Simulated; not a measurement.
# Cs2NaVCl6, a composed functional: a self-consistent calculation at fixed positions

Program: an electronic-structure code (development build), plane waves with its own PAW datasets. The cell is strained, with displaced atoms. It was generated, and needn't be a real material.

## Input

Lengths are in Å, energies in eV and positions fractional. Keys for the starting density, mixing and convergence are left out.

```yaml
crystal:
  lattice:
    - [0.033949, 5.208603, 5.209227]
    - [5.367688, -0.045683, 5.288859]
    - [5.311161, 5.231708, 0.010844]
  atoms:
    - { symbol: Cs, position: [0.237234, 0.238248, 0.248776] }
    - { symbol: Cs, position: [0.742959, 0.78004, 0.778901] }
    - { symbol: Na, position: [0.473601, 0.51065, 0.500117] }
    - { symbol: V, position: [0.008893, 0.945086, 0.00042] }
    - { symbol: Cl, position: [0.286193, 0.771303, 0.740521] }
    - { symbol: Cl, position: [0.723181, 0.227233, 0.799037] }
    - { symbol: Cl, position: [0.747371, 0.206986, 0.25981] }
    - { symbol: Cl, position: [0.238814, 0.765519, 0.239956] }
    - { symbol: Cl, position: [0.764711, 0.798218, 0.213534] }
    - { symbol: Cl, position: [0.234515, 0.238551, 0.773397] }
kpoints:
  mp_grid: { grid: [3, 3, 3], shift: [0.5, 0.5, 0.5] }
magnetization:
  spin_polarized: false
scf:
  occupations: { method: fermi_dirac, width: 0.0745 }
  lower_state_search: "off"
hamiltonian:
  pseudopotentials: { kind: paw }
  xc: { exchange: r2scan, correlation: pbe }
basis:
  ecutwfc: 500
```

## Result

- Free energy: -22295.9143 eV per cell, -2229.5914 eV per atom (its zero depends on the PAW datasets)
- Energy extrapolated to zero smearing: -22295.8117 eV per cell
- Valence electrons: 82
- k-points at the start of the run: 14
- Spin: not polarised

Electrons near each atom are the smooth valence density's integral over a sphere (radii in Å: Cs 1.40, Na 1.40, V 1.40, Cl 1.28). The spheres may overlap, only waves up to 11 Å⁻¹ are summed, and the values aren't ionic charges.

| Atom | Electrons |
|---|---|
| Cs 1 | 6.69 |
| Cs 2 | 6.70 |
| Na 3 | 8.25 |
| V 4 | 12.00 |
| Cl 5 | 6.27 |
| Cl 6 | 6.24 |
| Cl 7 | 6.23 |
| Cl 8 | 6.27 |
| Cl 9 | 6.38 |
| Cl 10 | 6.24 |

Long-wave Fourier components of the smooth valence density, as the integral over the cell of the density times exp(-iG·r), in electrons:

| h k l | d, Å | Re | Im |
|---|---|---|---|
| 0 1 0 | 6.154 | 10.4 | 3.86 |
| 1 1 1 | 6.083 | 4.04 | 2.16 |
| 0 0 1 | 6.068 | 8.13 | -0.22 |
| 1 0 0 | 6.032 | 2.58 | -1.86 |
| 0 1 1 | 5.322 | 17.7 | 2.05 |
| 1 1 0 | 5.243 | 17.3 | 6.28 |
| 1 0 1 | 5.243 | 17.7 | 0.28 |
| 1 2 1 | 3.767 | 14.9 | 6.48 |
| 1 -1 0 | 3.743 | 14.9 | 0.76 |
| 0 1 -1 | 3.732 | 16.2 | 3.69 |
| 1 1 2 | 3.727 | 15.1 | 2.94 |
| 1 0 -1 | 3.703 | 15.6 | 5.37 |
| 2 1 1 | 3.683 | 14.4 | 2.08 |
| 0 2 1 | 3.223 | -3.27 | 6.26 |

This state isn't known to be the ground state.
